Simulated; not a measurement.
# I2As2Se4, PBE: a self-consistent calculation at fixed positions

Program: an electronic-structure code (development build), plane waves with its own PAW datasets. The cell is a known structure type with other elements put in, then strained and with its atoms displaced. It was generated, and needn't be a real material.

## Input

Lengths are in Å, energies in eV and positions fractional. Keys for the starting density, mixing and convergence are left out.

```yaml
crystal:
  lattice:
    - [6.257512, -0.014908, 0.062348]
    - [-0.18141, 6.231944, -0.041848]
    - [-0.028032, -0.338065, 6.272909]
  atoms:
    - { symbol: I, position: [0.279993, 0.726016, 0.063697], spin: 0.125 }
    - { symbol: I, position: [0.715011, 0.265509, 0.937926], spin: 0.125 }
    - { symbol: As, position: [0.187765, 0.251608, 0.448922], spin: 0.125 }
    - { symbol: As, position: [0.809448, 0.750812, 0.537751], spin: 0.125 }
    - { symbol: Se, position: [0.232261, 0.736049, 0.495894], spin: 0.125 }
    - { symbol: Se, position: [0.754675, 0.277108, 0.492955], spin: 0.125 }
    - { symbol: Se, position: [0.26243, 0.281291, 0.041044], spin: 0.125 }
    - { symbol: Se, position: [0.744568, 0.729873, 0.970909], spin: 0.125 }
kpoints:
  mp_grid: { grid: [3, 3, 3], shift: [0.0, 0.5, 0.0] }
magnetization:
  spin_polarized: true
scf:
  occupations: { method: fermi_dirac, width: 0.0439 }
hamiltonian:
  pseudopotentials: { kind: paw }
  xc: pbe
basis:
  ecutwfc: 420
total_charge: 1.0
```

## Result

- Free energy: -46617.7560 eV per cell, -5827.2195 eV per atom (its zero depends on the PAW datasets)
- Energy extrapolated to zero smearing: -46617.7375 eV per cell
- Valence electrons: 127
- k-points at the start of the run: 14
- Spin: collinear, with every site's spin moment under 0.01 μB

Electrons near each atom are the smooth valence density's integral over a sphere (radii in Å: I 1.40, As 1.40, Se 1.40). The spheres may overlap, only waves up to 11 Å⁻¹ are summed, and the values aren't ionic charges.

| Atom | Electrons |
|---|---|
| I 1 | 14.89 |
| I 2 | 14.86 |
| As 3 | 13.51 |
| As 4 | 13.48 |
| Se 5 | 14.69 |
| Se 6 | 14.66 |
| Se 7 | 14.71 |
| Se 8 | 14.63 |

Long-wave Fourier components of the smooth valence density, as its integral over the cell times exp(-iG·r), in electrons:

| h k l | d, Å | Re | Im |
|---|---|---|---|
| 0 0 1 | 6.271 | 0.82 | -3.27 |
| 1 0 0 | 6.255 | 4.46 | 0.15 |
| 0 1 0 | 6.220 | -12.0 | 0.20 |
| 0 1 -1 | 4.555 | -0.97 | -1.01 |
| 1 -1 0 | 4.481 | -2.27 | -1.19 |
| 1 0 1 | 4.437 | -38.1 | -0.58 |
| 1 0 -1 | 4.420 | 4.58 | 0.26 |
| 1 1 0 | 4.343 | 3.49 | 2.49 |
| 0 1 1 | 4.289 | -6.25 | 0.62 |
| 1 -1 1 | 3.728 | 13.1 | 1.51 |
| 1 1 -1 | 3.638 | -3.62 | 1.44 |
| 1 -1 -1 | 3.569 | 1.75 | 2.97 |
| 1 1 1 | 3.506 | -7.23 | 2.68 |
| 0 0 2 | 3.135 | 74.0 | 1.35 |

This state isn't known to be the ground state.
